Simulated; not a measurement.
# NiO2, BLYP with spin-orbit coupling: a self-consistent calculation at fixed positions

Program: an electronic-structure code (development build), plane waves with its own PAW datasets. The cell is a crystal's, with a point defect. It was generated, and needn't be a real material.

## Input

Lengths are in Å, energies in eV and positions fractional. Keys for the starting density, mixing and convergence are left out.

```yaml
crystal:
  lattice:
    - [1.39605, 2.506617, -0.03916]
    - [-1.486083, 2.558597, -0.023145]
    - [0.00084, -1.75392, 5.152393]
  atoms:
    - { symbol: Ni, position: [0.493562, 0.473663, 0.51641], spin: 2, spin_axis: [0.00015, -0.32225, 0.94665] }
    - { symbol: O, position: [0.146716, 0.297861, 0.670788] }
    - { symbol: O, position: [0.745242, 0.75758, 0.292203] }
kpoints:
  mp_grid: { grid: [7, 7, 4], shift: [0.5, 0.0, 0.5] }
magnetization:
  noncollinear: true
  spin_orbit: true
scf:
  occupations: { method: fermi_dirac, width: 0.0148 }
hamiltonian:
  pseudopotentials: { kind: paw_fr }
  xc: blyp
basis:
  ecutwfc: 420
```

## Result

- Free energy: -6983.6951 eV per cell, -2327.8984 eV per atom (its zero depends on the PAW datasets)
- Energy extrapolated to zero smearing: -6983.6951 eV per cell
- Valence electrons: 30
- k-points at the start of the run: 196
- Spin: spinor wavefunctions, with every site's spin moment under 0.01 μB

Electrons near each atom are the smooth valence density's integral over a sphere (radii in Å: Ni 1.38, O 0.95). The spheres may overlap, only waves up to 11 Å⁻¹ are summed, and the values aren't ionic charges.

| Atom | Electrons |
|---|---|
| Ni 1 | 18.81 |
| O 2 | 5.71 |
| O 3 | 5.45 |

Long-wave Fourier components of the smooth valence density, as its integral over the cell times exp(-iG·r), in electrons:

| h k l | d, Å | Re | Im |
|---|---|---|---|
| 0 0 1 | 5.130 | -19.7 | 1.16 |
| 0 0 2 | 2.565 | 6.65 | -3.83 |
| 0 1 0 | 2.508 | -13.0 | -1.87 |
| 1 1 -1 | 2.507 | -10.1 | -3.57 |
| 1 0 0 | 2.426 | -9.82 | 0.19 |
| 0 1 -1 | 2.416 | 5.27 | 5.04 |
| 1 1 0 | 2.386 | 4.52 | 1.25 |
| 1 0 -1 | 2.364 | 4.62 | 0.07 |
| 1 1 -2 | 2.139 | 15.5 | 4.03 |
| 0 1 1 | 2.119 | 17.1 | 0.32 |
| 1 0 1 | 2.055 | 14.9 | 1.44 |
| 0 1 -2 | 1.963 | -5.37 | -5.49 |
| 1 0 -2 | 1.946 | -7.41 | -2.17 |
| 1 1 1 | 1.931 | -7.17 | -0.25 |

This state isn't known to be the ground state.
